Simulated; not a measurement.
# NiFeF5, r2SCAN: a self-consistent calculation at fixed positions

Program: an electronic-structure code (development build), plane waves with its own PAW datasets. The cell is a known structure type with other elements put in, at an estimated volume. It was generated, and needn't be a real material.

## Input

Lengths are in Å, energies in eV and positions fractional. Keys for the starting density, mixing and convergence are left out.

```yaml
crystal:
  lattice:
    - [0.0, 0.0, 3.48490925]
    - [3.63875925, -3.03829901, 1.74245512]
    - [3.63875925, 3.03829901, -1.74245512]
  atoms:
    - { symbol: Ni, position: [0.0, 0.0, 0.0] }
    - { symbol: Fe, position: [0.0, 0.5, 0.5] }
    - { symbol: F, position: [0.0, 0.742, 0.742] }
    - { symbol: F, position: [0.0, 0.258, 0.258] }
    - { symbol: F, position: [0.5, 0.5, 0.5] }
    - { symbol: F, position: [0.709, 0.791, 0.209] }
    - { symbol: F, position: [0.291, 0.209, 0.791] }
kpoints:
  mp_grid: { grid: [6, 4, 4], shift: [0.0, 0.5, 0.5] }
magnetization:
  spin_polarized: false
scf:
  occupations: { method: fermi_dirac }
  lower_state_search: "off"
hamiltonian:
  pseudopotentials: { kind: paw }
  xc: r2scan
basis:
  ecutwfc: 500
```

## Result

- Free energy: -14377.8991 eV per cell, -2053.9856 eV per atom (its zero depends on the PAW datasets)
- Energy extrapolated to zero smearing: -14377.7428 eV per cell
- Valence electrons: 69
- k-points at the start of the run: 32
- Spin: not polarised

Electrons near each atom are the smooth valence density's integral over a sphere (radii in Å: Ni 1.38, Fe 1.40, F 0.96). The spheres may overlap, only waves up to 11 Å⁻¹ are summed, and the values aren't ionic charges.

| Atom | Electrons |
|---|---|
| Ni 1 | 17.53 |
| Fe 2 | 18.64 |
| F 3 | 6.82 |
| F 4 | 6.82 |
| F 5 | 6.88 |
| F 6 | 6.78 |
| F 7 | 6.78 |

Long-wave Fourier components of the smooth valence density, as its integral over the cell times exp(-iG·r), in electrons:

| h k l | d, Å | Re | Im |
|---|---|---|---|
| 0 1 0 | 4.664 | -1.58 | 0.00 |
| 0 0 1 | 4.664 | -1.58 | 0.00 |
| 0 1 1 | 3.639 | 32.6 | 0.00 |
| 1 1 0 | 3.143 | -3.94 | 0.00 |
| 1 0 -1 | 3.143 | -3.94 | 0.00 |
| 0 1 -1 | 3.038 | 31.7 | 0.00 |
| 1 0 0 | 3.023 | 27.5 | 0.00 |
| 1 1 -1 | 3.023 | 27.5 | 0.00 |
| 0 2 0 | 2.332 | 8.70 | 0.00 |
| 0 0 2 | 2.332 | 8.70 | 0.00 |
| 1 2 0 | 2.325 | 5.17 | 0.00 |
| 1 -1 -1 | 2.325 | 5.18 | 0.00 |
| 1 1 1 | 2.325 | 5.18 | 0.00 |
| 1 0 -2 | 2.325 | 5.17 | 0.00 |

This state isn't known to be the ground state.
